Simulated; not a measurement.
# BaMn2O3, r2SCAN: a self-consistent calculation at fixed positions

Program: an electronic-structure code (development build), plane waves with its own PAW datasets. The cell matches entry 2002227 of the Crystallography Open Database, at 0.981 times its volume per atom.

## Input

Lengths are in Å, energies in eV and positions fractional. Keys for the starting density, mixing and convergence are left out.

```yaml
crystal:
  lattice:
    - [-5.44808337, 2.17833916, 1.76452924]
    - [5.44808337, -2.17833916, 1.76452924]
    - [5.44808337, 2.17833916, -1.76452924]
  atoms:
    - { symbol: Ba, position: [0.5, 0.5, 0.0] }
    - { symbol: Mn, position: [0.5, 0.1883, 0.6883] }
    - { symbol: Mn, position: [0.5, 0.8117, 0.3117] }
    - { symbol: O, position: [0.0, 0.203, 0.203] }
    - { symbol: O, position: [0.0, 0.797, 0.797] }
    - { symbol: O, position: [0.5, 0.0, 0.5] }
kpoints:
  mp_grid: { grid: [7, 5, 5], shift: [0.5, 0.5, 0.5] }
magnetization:
  spin_polarized: true
scf:
  occupations: { method: fermi_dirac }
hamiltonian:
  pseudopotentials: { kind: paw }
  xc: r2scan
basis:
  ecutwfc: 500
```

## Result

- Free energy: -15483.7280 eV per cell, -2580.6213 eV per atom (its zero depends on the PAW datasets)
- Energy extrapolated to zero smearing: -15483.7275 eV per cell
- Valence electrons: 58
- k-points at the start of the run: 88 (the crystal's symmetry wasn't imposed)
- Spin: collinear
- Total spin moment of the cell: about 0.0 μB

Electrons near each atom are the smooth valence density's integral over a sphere (radii in Å: Ba 1.40, Mn 1.40, O 0.95). The spheres may overlap, only waves up to 11 Å⁻¹ are summed, and the values aren't ionic charges. The spin moments are the program's own, from other spheres that don't overlap.

| Atom | Electrons | Spin moment, μB |
|---|---|---|
| Ba 1 | 7.43 | 0.00 |
| Mn 2 | 14.33 | 3.97 |
| Mn 3 | 14.33 | -3.97 |
| O 4 | 5.72 | -0.03 |
| O 5 | 5.72 | 0.03 |
| O 6 | 5.70 | 0.00 |

Long-wave Fourier components of the smooth valence density, as its integral over the cell times exp(-iG·r), in electrons:

| h k l | d, Å | Re | Im |
|---|---|---|---|
| 1 -1 -1 | 5.448 | -15.4 | 0.00 |
| 0 0 1 | 4.045 | -5.93 | 0.00 |
| 1 -1 0 | 4.045 | -5.93 | 0.00 |
| 0 1 0 | 3.357 | 11.9 | 0.00 |
| 1 0 -1 | 3.357 | 11.9 | 0.00 |
| 1 -1 -2 | 2.790 | 10.0 | 0.00 |
| 2 -2 -1 | 2.790 | 10.0 | 0.00 |
| 0 1 -1 | 2.742 | -18.2 | 0.00 |
| 1 0 0 | 2.742 | -18.2 | 0.00 |
| 2 -2 -2 | 2.724 | 10.8 | 0.00 |
| 1 -2 -1 | 2.531 | -21.6 | 0.00 |
| 2 -1 -2 | 2.531 | -21.6 | 0.00 |
| 0 1 1 | 2.450 | 0.50 | 0.00 |
| 1 0 -2 | 2.450 | 0.50 | 0.00 |

This state isn't known to be the ground state.
